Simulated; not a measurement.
# TbS2Na, a composed functional: a self-consistent calculation at fixed positions

Program: an electronic-structure code (development build), plane waves with its own PAW datasets. The cell is a known structure type with other elements put in, then strained and with its atoms displaced. It was generated, and needn't be a real material.

## Input

Lengths are in Å, energies in eV and positions fractional. Keys for the starting density, mixing and convergence are left out.

```yaml
crystal:
  lattice:
    - [3.846573, 0.026115, 0.045856]
    - [-1.90067, 3.585884, -0.011016]
    - [-1.838588, 1.20973, 6.825196]
  atoms:
    - { symbol: Tb, position: [0.064907, 0.07109, 0.008182] }
    - { symbol: S, position: [0.339644, 0.767838, 0.799472] }
    - { symbol: S, position: [0.802822, 0.23053, 0.249269] }
    - { symbol: Na, position: [0.58402, 0.549873, 0.505355] }
kpoints:
  mp_grid: { grid: [5, 5, 3], shift: [0.0, 0.0, 0.0] }
magnetization:
  spin_polarized: false
scf:
  occupations: { method: tetrahedron }
hamiltonian:
  pseudopotentials: { kind: paw }
  xc: { exchange: r2scan, correlation: pbesol }
basis:
  ecutwfc: 500
```

## Result

- Free energy: -13278.7984 eV per cell, -3319.6996 eV per atom (its zero depends on the PAW datasets)
- Valence electrons: 40
- k-points at the start of the run: 38
- Spin: not polarised

Electrons near each atom are the smooth valence density's integral over a sphere (radii in Å: Tb 1.40, S 1.32, Na 1.40). The spheres may overlap, only waves up to 11 Å⁻¹ are summed, and the values aren't ionic charges.

| Atom | Electrons |
|---|---|
| Tb 1 | 16.73 |
| S 2 | 5.45 |
| S 3 | 5.44 |
| Na 4 | 8.21 |

Long-wave Fourier components of the smooth valence density, as its integral over the cell times exp(-iG·r), in electrons:

| h k l | d, Å | Re | Im |
|---|---|---|---|
| 0 0 1 | 6.843 | 10.1 | -0.86 |
| 0 1 0 | 3.541 | 5.72 | -3.38 |
| 0 0 2 | 3.421 | 13.5 | 0.15 |
| 0 1 1 | 3.403 | 11.3 | -7.47 |
| 1 0 0 | 3.377 | 4.77 | -1.12 |
| 1 -1 -1 | 3.320 | 4.50 | 2.69 |
| 1 -1 0 | 3.221 | 13.4 | 1.73 |
| 1 0 -1 | 3.214 | 11.6 | -5.72 |
| 0 1 -1 | 2.938 | 22.0 | -5.36 |
| 1 0 1 | 2.872 | 19.5 | -11.1 |
| 1 -1 -2 | 2.797 | 21.6 | -0.10 |
| 0 1 2 | 2.715 | 1.29 | -2.63 |
| 1 -1 1 | 2.629 | 3.71 | 1.84 |
| 1 0 -2 | 2.593 | 3.30 | -0.17 |

This state isn't known to be the ground state.
